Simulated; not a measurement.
# Sr4Mn2O6Br2, a composed functional: a self-consistent calculation at fixed positions

Program: an electronic-structure code (development build), plane waves with its own PAW datasets. The cell is a known structure type with other elements put in, then strained and with its atoms displaced. It was generated, and needn't be a real material.

## Input

Lengths are in Å, energies in eV and positions fractional. Keys for the starting density, mixing and convergence are left out.

```yaml
crystal:
  lattice:
    - [3.986144, -0.003683, 0.004172]
    - [-0.003683, 3.985913, -0.008286]
    - [0.016029, -0.031834, 15.297392]
  atoms:
    - { symbol: Sr, position: [0.264397, 0.241895, 0.091388] }
    - { symbol: Sr, position: [0.748008, 0.766873, 0.908811] }
    - { symbol: Sr, position: [0.256711, 0.258323, 0.343841] }
    - { symbol: Sr, position: [0.747186, 0.751074, 0.653394] }
    - { symbol: Mn, position: [0.74625, 0.744174, 0.216286] }
    - { symbol: Mn, position: [0.247434, 0.252118, 0.787332] }
    - { symbol: O, position: [0.744461, 0.253378, 0.229901] }
    - { symbol: O, position: [0.240463, 0.746296, 0.230424] }
    - { symbol: O, position: [0.259729, 0.75165, 0.767626] }
    - { symbol: O, position: [0.759593, 0.257423, 0.768513] }
    - { symbol: O, position: [0.742219, 0.762462, 0.077065] }
    - { symbol: O, position: [0.245375, 0.25377, 0.924907] }
    - { symbol: Br, position: [0.744591, 0.755621, 0.426878] }
    - { symbol: Br, position: [0.247049, 0.25113, 0.574619] }
kpoints:
  mp_grid: { grid: [5, 5, 2], shift: [0.5, 0.5, 0.0] }
magnetization:
  spin_polarized: false
scf:
  occupations: { method: fermi_dirac }
  lower_state_search: "off"
hamiltonian:
  pseudopotentials: { kind: paw }
  xc: { exchange: { rpw86: 0.38, slater: 0.62 }, correlation: lda }
basis:
  ecutwfc: 420
```

## Result

- Free energy: -30733.5792 eV per cell, -2195.2557 eV per atom (its zero depends on the PAW datasets)
- Energy extrapolated to zero smearing: -30733.3873 eV per cell
- Valence electrons: 120
- k-points at the start of the run: 26
- Spin: not polarised

Electrons near each atom are the smooth valence density's integral over a sphere (radii in Å: Sr 1.40, Mn 1.40, O 0.95, Br 1.40). The spheres may overlap, only waves up to 11 Å⁻¹ are summed, and the values aren't ionic charges.

| Atom | Electrons |
|---|---|
| Sr 1 | 8.00 |
| Sr 2 | 7.99 |
| Sr 3 | 8.07 |
| Sr 4 | 8.07 |
| Mn 5 | 14.79 |
| Mn 6 | 14.77 |
| O 7 | 5.62 |
| O 8 | 5.62 |
| O 9 | 5.61 |
| O 10 | 5.61 |
| O 11 | 5.54 |
| O 12 | 5.55 |
| Br 13 | 6.17 |
| Br 14 | 6.18 |

Long-wave Fourier components of the smooth valence density, as its integral over the cell times exp(-iG·r), in electrons:

| h k l | d, Å | Re | Im |
|---|---|---|---|
| 0 0 1 | 15.297 | 13.2 | -0.17 |
| 0 0 2 | 7.649 | -32.9 | 0.04 |
| 0 0 3 | 5.099 | -12.1 | 0.77 |
| 1 0 0 | 3.986 | -1.14 | 0.02 |
| 0 1 0 | 3.986 | 0.08 | -0.03 |
| 0 1 -1 | 3.861 | -14.0 | -0.93 |
| 1 0 1 | 3.859 | 14.6 | 0.66 |
| 1 0 -1 | 3.855 | -15.2 | -1.31 |
| 0 1 1 | 3.853 | 15.8 | -0.02 |
| 0 0 4 | 3.824 | 10.5 | -0.44 |
| 0 1 -2 | 3.541 | -10.5 | 0.07 |
| 1 0 2 | 3.538 | 11.8 | 0.54 |
| 1 0 -2 | 3.532 | -12.3 | -0.65 |
| 0 1 2 | 3.529 | 13.7 | -0.32 |

This state isn't known to be the ground state.
